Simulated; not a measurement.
# SrFe2As2, r2SCAN: a self-consistent calculation at fixed positions

Program: an electronic-structure code (development build), plane waves with its own PAW datasets. The cell is disordered. It was generated, and needn't be a real material.

## Input

Lengths are in Å, energies in eV and positions fractional. Keys for the starting density, mixing and convergence are left out.

```yaml
crystal:
  lattice:
    - [5.211648, -0.556696, 0.139484]
    - [-0.209145, 4.659863, -0.652087]
    - [-0.065739, 0.580711, 4.188715]
  atoms:
    - { symbol: Sr, position: [0.609884, 0.709904, 0.714147] }
    - { symbol: Fe, position: [0.179803, 0.425567, 0.140988] }
    - { symbol: Fe, position: [0.672495, 0.261956, 0.214325] }
    - { symbol: As, position: [0.994306, 0.893692, 0.215699] }
    - { symbol: As, position: [0.265968, 0.147959, 0.641434] }
kpoints:
  mp_grid: { grid: [4, 4, 4], shift: [0.0, 0.5, 0.0] }
magnetization:
  spin_polarized: false
scf:
  occupations: { method: methfessel_paxton, width: 0.0205 }
  lower_state_search: "off"
hamiltonian:
  pseudopotentials: { kind: paw }
  xc: r2scan
basis:
  ecutwfc: 500
```

## Result

- Free energy: -22252.1391 eV per cell, -4450.4278 eV per atom (its zero depends on the PAW datasets)
- Energy extrapolated to zero smearing: -22252.1393 eV per cell
- Valence electrons: 72
- k-points at the start of the run: 32
- Spin: not polarised

Electrons near each atom are the smooth valence density's integral over a sphere (radii in Å: Sr 1.40, Fe 1.40, As 1.40). The spheres may overlap, only waves up to 11 Å⁻¹ are summed, and the values aren't ionic charges.

| Atom | Electrons |
|---|---|
| Sr 1 | 8.17 |
| Fe 2 | 15.52 |
| Fe 3 | 15.29 |
| As 4 | 14.15 |
| As 5 | 14.11 |

Long-wave Fourier components of the smooth valence density, as its integral over the cell times exp(-iG·r), in electrons:

| h k l | d, Å | Re | Im |
|---|---|---|---|
| 1 0 0 | 5.181 | 5.31 | -7.99 |
| 0 1 0 | 4.655 | 2.17 | -15.5 |
| 0 0 1 | 4.229 | 4.95 | -19.5 |
| 1 -1 0 | 3.760 | 11.9 | -5.02 |
| 1 0 -1 | 3.283 | -1.53 | 15.0 |
| 1 0 1 | 3.270 | 13.2 | -12.0 |
| 1 1 0 | 3.226 | -1.64 | 8.98 |
| 0 1 -1 | 3.132 | -1.33 | -5.10 |
| 0 1 1 | 3.128 | -16.1 | 4.25 |
| 1 -1 -1 | 2.813 | -5.29 | -2.07 |
| 1 -1 1 | 2.808 | -5.53 | 18.0 |
| 2 0 0 | 2.591 | -11.6 | -18.0 |
| 1 1 -1 | 2.569 | -17.9 | 26.9 |
| 1 1 1 | 2.561 | 25.2 | -7.32 |

This state isn't known to be the ground state.
